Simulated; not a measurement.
# P2Cu2Th, r2SCAN with spin-orbit coupling: a self-consistent calculation at fixed positions

Program: an electronic-structure code (development build), plane waves with its own PAW datasets. The cell matches entry 8103563 of the Crystallography Open Database, at 0.987 times its volume per atom.

## Input

Lengths are in Å, energies in eV and positions fractional. Keys for the starting density, mixing and convergence are left out.

```yaml
crystal:
  lattice:
    - [2.005506, 3.473637, 0.0]
    - [-2.005506, 3.473637, 0.0]
    - [0.0, 0.0, 6.441716]
  atoms:
    - { symbol: P, position: [0.3333, 0.3334, 0.2645] }
    - { symbol: P, position: [0.6667, 0.6666, 0.7355] }
    - { symbol: Cu, position: [0.3333, 0.3334, 0.637], spin: 1, spin_axis: [0.0, 0.0, 1.0] }
    - { symbol: Cu, position: [0.6667, 0.6666, 0.363], spin: 1, spin_axis: [0.0, 0.0, 1.0] }
    - { symbol: Th, position: [0.0, 0.0, 0.0] }
kpoints:
  mp_grid: { grid: [5, 5, 3], shift: [0.0, 0.0, 0.5] }
magnetization:
  noncollinear: true
  spin_orbit: true
scf:
  occupations: { method: cold, width: 0.02 }
hamiltonian:
  pseudopotentials: { kind: paw_fr }
  xc: r2scan
basis:
  ecutwfc: 500
```

## Result

- Free energy: -27994.6576 eV per cell, -5598.9315 eV per atom (its zero depends on the PAW datasets)
- Energy extrapolated to zero smearing: -27994.6576 eV per cell
- Valence electrons: 60
- k-points at the start of the run: 24
- Spin: spinor wavefunctions, with every site's spin moment under 0.01 μB

Electrons near each atom are the smooth valence density's integral over a sphere (radii in Å: P 1.39, Cu 1.40, Th 1.40). The spheres may overlap, only waves up to 11 Å⁻¹ are summed, and the values aren't ionic charges.

| Atom | Electrons |
|---|---|
| P 1 | 4.84 |
| P 2 | 4.84 |
| Cu 3 | 18.69 |
| Cu 4 | 18.69 |
| Th 5 | 8.56 |

Long-wave Fourier components of the smooth valence density, as its integral over the cell times exp(-iG·r), in electrons:

| h k l | d, Å | Re | Im |
|---|---|---|---|
| 0 0 1 | 6.442 | -14.8 | 0.00 |
| 0 1 0 | 3.474 | -12.9 | 0.00 |
| 1 1 0 | 3.474 | -12.9 | 0.00 |
| 1 0 0 | 3.474 | -12.9 | 0.00 |
| 0 0 2 | 3.221 | -4.34 | 0.00 |
| 0 1 1 | 3.057 | 29.6 | 0.00 |
| 0 1 -1 | 3.057 | -2.40 | 0.00 |
| 1 0 1 | 3.057 | 29.6 | 0.00 |
| 1 0 -1 | 3.057 | -2.42 | 0.00 |
| 1 1 1 | 3.057 | -2.42 | 0.00 |
| 1 1 -1 | 3.057 | 29.6 | 0.00 |
| 0 1 2 | 2.362 | -16.8 | 0.00 |
| 0 1 -2 | 2.362 | 26.7 | 0.00 |
| 1 0 2 | 2.362 | -16.8 | 0.00 |

This state isn't known to be the ground state.
